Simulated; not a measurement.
# ReF6K2, PBE: a self-consistent calculation at fixed positions

Program: an electronic-structure code (development build), plane waves with its own PAW datasets. The cell is strained, with displaced atoms. It was generated, and needn't be a real material.

## Input

Lengths are in Å, energies in eV and positions fractional. Keys for the starting density, mixing and convergence are left out.

```yaml
crystal:
  lattice:
    - [2.906424, 4.965254, -0.009098]
    - [-2.882072, 4.951194, -0.016287]
    - [0.005602, -0.01142, 4.495848]
  atoms:
    - { symbol: Re, position: [0.008593, 0.018206, 0.958329] }
    - { symbol: F, position: [0.322646, 0.882794, 0.234565] }
    - { symbol: F, position: [0.829713, 0.303517, 0.220906] }
    - { symbol: F, position: [0.881463, 0.86658, 0.137388] }
    - { symbol: F, position: [0.186674, 0.174081, 0.775884] }
    - { symbol: F, position: [0.188032, 0.626543, 0.766173] }
    - { symbol: F, position: [0.704721, 0.139057, 0.790532] }
    - { symbol: K, position: [0.362525, 0.317315, 0.319917] }
    - { symbol: K, position: [0.702652, 0.686878, 0.683493] }
kpoints:
  mp_grid: { grid: [4, 4, 4], shift: [0.0, 0.0, 0.5] }
magnetization:
  spin_polarized: false
scf:
  occupations: { method: fermi_dirac }
  lower_state_search: "off"
hamiltonian:
  pseudopotentials: { kind: paw }
  xc: pbe
basis:
  ecutwfc: 420
```

## Result

- Free energy: -18793.7861 eV per cell, -2088.1985 eV per atom (its zero depends on the PAW datasets)
- Energy extrapolated to zero smearing: -18793.6232 eV per cell
- Valence electrons: 75
- k-points at the start of the run: 32
- Spin: not polarised

Electrons near each atom are the smooth valence density's integral over a sphere (radii in Å: Re 1.40, F 0.96, K 1.40). The spheres may overlap, only waves up to 11 Å⁻¹ are summed, and the values aren't ionic charges.

| Atom | Electrons |
|---|---|
| Re 1 | 16.14 |
| F 2 | 6.74 |
| F 3 | 6.80 |
| F 4 | 7.08 |
| F 5 | 6.80 |
| F 6 | 6.71 |
| F 7 | 6.95 |
| K 8 | 7.87 |
| K 9 | 7.84 |

Long-wave Fourier components of the smooth valence density, as the integral over the cell of the density times exp(-iG·r), in electrons:

| h k l | d, Å | Re | Im |
|---|---|---|---|
| 1 0 0 | 5.010 | 13.1 | -0.98 |
| 0 1 0 | 4.988 | 15.4 | -4.27 |
| 1 1 0 | 4.958 | 11.2 | 1.65 |
| 0 0 1 | 4.496 | 14.2 | 4.26 |
| 0 1 -1 | 3.348 | 15.9 | 0.48 |
| 1 0 -1 | 3.347 | 14.5 | -1.48 |
| 1 0 1 | 3.345 | 13.4 | 5.73 |
| 1 1 -1 | 3.339 | 15.4 | 4.36 |
| 0 1 1 | 3.332 | 11.8 | -1.05 |
| 1 1 1 | 3.322 | 9.48 | -1.78 |
| 1 -1 0 | 2.894 | 7.83 | 0.78 |
| 2 1 0 | 2.877 | 7.84 | 3.49 |
| 1 2 0 | 2.864 | 7.32 | -5.93 |
| 2 0 0 | 2.505 | -13.8 | 4.40 |

This state isn't known to be the ground state.
